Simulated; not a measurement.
# F6TiAg, PBEsol +U: a self-consistent calculation at fixed positions

Program: an electronic-structure code (development build), plane waves with its own PAW datasets. The cell is strained, with displaced atoms. It was generated, and needn't be a real material.

## Input

Lengths are in Å, energies in eV and positions fractional. Keys for the starting density, mixing and convergence are left out.

```yaml
crystal:
  lattice:
    - [5.517889, -0.102294, -0.395377]
    - [-2.720819, 4.686716, 0.14692]
    - [-0.444217, -3.105475, 4.89202]
  atoms:
    - { symbol: F, position: [0.582499, 0.447094, 0.731873] }
    - { symbol: F, position: [0.430932, 0.563031, 0.282648] }
    - { symbol: Ti, position: [0.496875, 0.001624, 0.490105] }
    - { symbol: F, position: [0.265387, 0.872559, 0.74] }
    - { symbol: F, position: [0.747569, 0.148993, 0.301565] }
    - { symbol: F, position: [0.859499, 0.128544, 0.746409] }
    - { symbol: F, position: [0.124956, 0.869336, 0.273866] }
    - { symbol: Ag, position: [0.984247, 0.990734, 0.981563] }
kpoints:
  mp_grid: { grid: [4, 5, 4], shift: [0.0, 0.5, 0.5] }
magnetization:
  spin_polarized: true
scf:
  occupations: { method: fermi_dirac, width: 0.0202 }
hamiltonian:
  pseudopotentials: { kind: paw }
  xc: pbesol
  hubbard:
    projectors: all-electron-ortho-atomic
    sites:
      - { species: Ti, l: d, u_eff: 4.16 }
      - { species: F, l: p, u_eff: 0.0 }
    v: [{ species: [Ti, F], l: [d, p], v: 0.24, r_cut: 2.22 }]
basis:
  ecutwfc: 420
```

## Result

- Free energy: -14798.0431 eV per cell, -1849.7554 eV per atom (its zero depends on the PAW datasets)
- Energy extrapolated to zero smearing: -14798.0417 eV per cell
- Valence electrons: 73
- k-points at the start of the run: 40
- Spin: collinear
- Total spin moment of the cell: about 1.0 μB

Electrons near each atom are the smooth valence density's integral over a sphere (radii in Å: F 0.96, Ti 1.40, Ag 1.40). The spheres may overlap, only waves up to 11 Å⁻¹ are summed, and the values aren't ionic charges. The spin moments are the program's own, from other spheres that don't overlap.

| Atom | Electrons | Spin moment, μB |
|---|---|---|
| F 1 | 6.66 | 0.09 |
| F 2 | 6.64 | 0.07 |
| Ti 3 | 11.48 | 0.00 |
| F 4 | 6.62 | 0.06 |
| F 5 | 6.65 | 0.02 |
| F 6 | 6.71 | 0.11 |
| F 7 | 6.69 | 0.06 |
| Ag 8 | 17.80 | 0.52 |

Long-wave Fourier components of the smooth valence density, as the integral over the cell of the density times exp(-iG·r), in electrons:

| h k l | d, Å | Re | Im |
|---|---|---|---|
| 0 0 1 | 4.815 | 0.89 | 1.78 |
| 1 -1 0 | 4.677 | 3.85 | -0.06 |
| 0 1 -1 | 4.435 | 2.00 | -0.52 |
| 1 0 0 | 4.279 | 2.87 | 2.19 |
| 1 0 -1 | 4.213 | 27.1 | -0.74 |
| 0 1 0 | 3.872 | 27.4 | 0.66 |
| 1 -1 1 | 3.745 | 26.7 | 1.83 |
| 1 -1 -1 | 3.066 | 16.6 | -1.09 |
| 0 1 -2 | 2.872 | 14.2 | -5.02 |
| 2 -1 0 | 2.732 | 1.58 | 1.41 |
| 1 -2 1 | 2.704 | 3.12 | 2.18 |
| 1 0 1 | 2.681 | 16.3 | 1.69 |
| 1 1 -1 | 2.676 | 6.20 | -0.07 |
| 1 0 -2 | 2.633 | 8.40 | -0.89 |

This state isn't known to be the ground state.
